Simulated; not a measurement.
# Ni4Ho2Si4, PBE: a self-consistent calculation at fixed positions

Program: an electronic-structure code (development build), plane waves with its own PAW datasets. The cell is strained, with displaced atoms. It was generated, and needn't be a real material.

## Input

Lengths are in Å, energies in eV and positions fractional. Keys for the starting density, mixing and convergence are left out.

```yaml
crystal:
  lattice:
    - [-2.057146, 1.898627, 4.900348]
    - [3.928732, 0.067604, -0.104646]
    - [2.192353, 6.27205, -5.082621]
  atoms:
    - { symbol: Ni, position: [0.11969, 0.240727, 0.621101] }
    - { symbol: Ni, position: [0.604967, 0.207886, 0.127564] }
    - { symbol: Ni, position: [0.372322, 0.723932, 0.884268] }
    - { symbol: Ni, position: [0.869111, 0.761382, 0.36783] }
    - { symbol: Ho, position: [0.000306, 0.03056, 0.980809] }
    - { symbol: Ho, position: [0.513264, 0.007476, 0.50953] }
    - { symbol: Si, position: [0.103768, 0.39035, 0.314408] }
    - { symbol: Si, position: [0.597079, 0.367357, 0.81428] }
    - { symbol: Si, position: [0.427056, 0.622108, 0.195864] }
    - { symbol: Si, position: [0.919738, 0.622334, 0.694435] }
kpoints:
  mp_grid: { grid: [4, 5, 3], shift: [0.0, 0.5, 0.0] }
magnetization:
  spin_polarized: false
scf:
  occupations: { method: fermi_dirac }
  lower_state_search: "off"
hamiltonian:
  pseudopotentials: { kind: paw }
  xc: pbe
basis:
  ecutwfc: 420
```

## Result

- Free energy: -48542.2329 eV per cell, -4854.2233 eV per atom (its zero depends on the PAW datasets)
- Energy extrapolated to zero smearing: -48541.4863 eV per cell
- Valence electrons: 130
- k-points at the start of the run: 31
- Spin: not polarised

Electrons near each atom are the smooth valence density's integral over a sphere (radii in Å: Ni 1.38, Ho 1.40, Si 1.40). The spheres may overlap, only waves up to 11 Å⁻¹ are summed, and the values aren't ionic charges.

| Atom | Electrons |
|---|---|
| Ni 1 | 17.72 |
| Ni 2 | 17.80 |
| Ni 3 | 17.73 |
| Ni 4 | 17.74 |
| Ho 5 | 19.02 |
| Ho 6 | 19.01 |
| Si 7 | 3.67 |
| Si 8 | 3.71 |
| Si 9 | 3.93 |
| Si 10 | 3.80 |

Long-wave Fourier components of the smooth valence density, as the integral over the cell of the density times exp(-iG·r), in electrons:

| h k l | d, Å | Re | Im |
|---|---|---|---|
| 0 0 1 | 7.650 | 0.62 | 1.73 |
| 1 0 0 | 4.986 | -1.27 | 0.54 |
| 1 0 -1 | 4.885 | -27.6 | -6.13 |
| 0 0 2 | 3.825 | 25.9 | 2.08 |
| 1 0 1 | 3.708 | 23.0 | 0.20 |
| 1 -1 -1 | 3.707 | 22.8 | 1.75 |
| 1 0 -2 | 3.586 | -0.38 | -7.91 |
| 0 1 0 | 3.578 | 28.6 | -3.28 |
| 0 1 1 | 3.482 | 0.95 | -2.23 |
| 1 -1 0 | 3.454 | 1.25 | 7.15 |
| 1 -1 -2 | 3.229 | 0.22 | -2.54 |
| 0 1 -1 | 3.044 | -2.20 | 1.31 |
| 0 1 2 | 2.874 | -23.0 | -7.22 |
| 1 -1 1 | 2.784 | -23.5 | 5.04 |

This state isn't known to be the ground state. Spin polarisation was switched off, and a magnetic state may lie much lower.
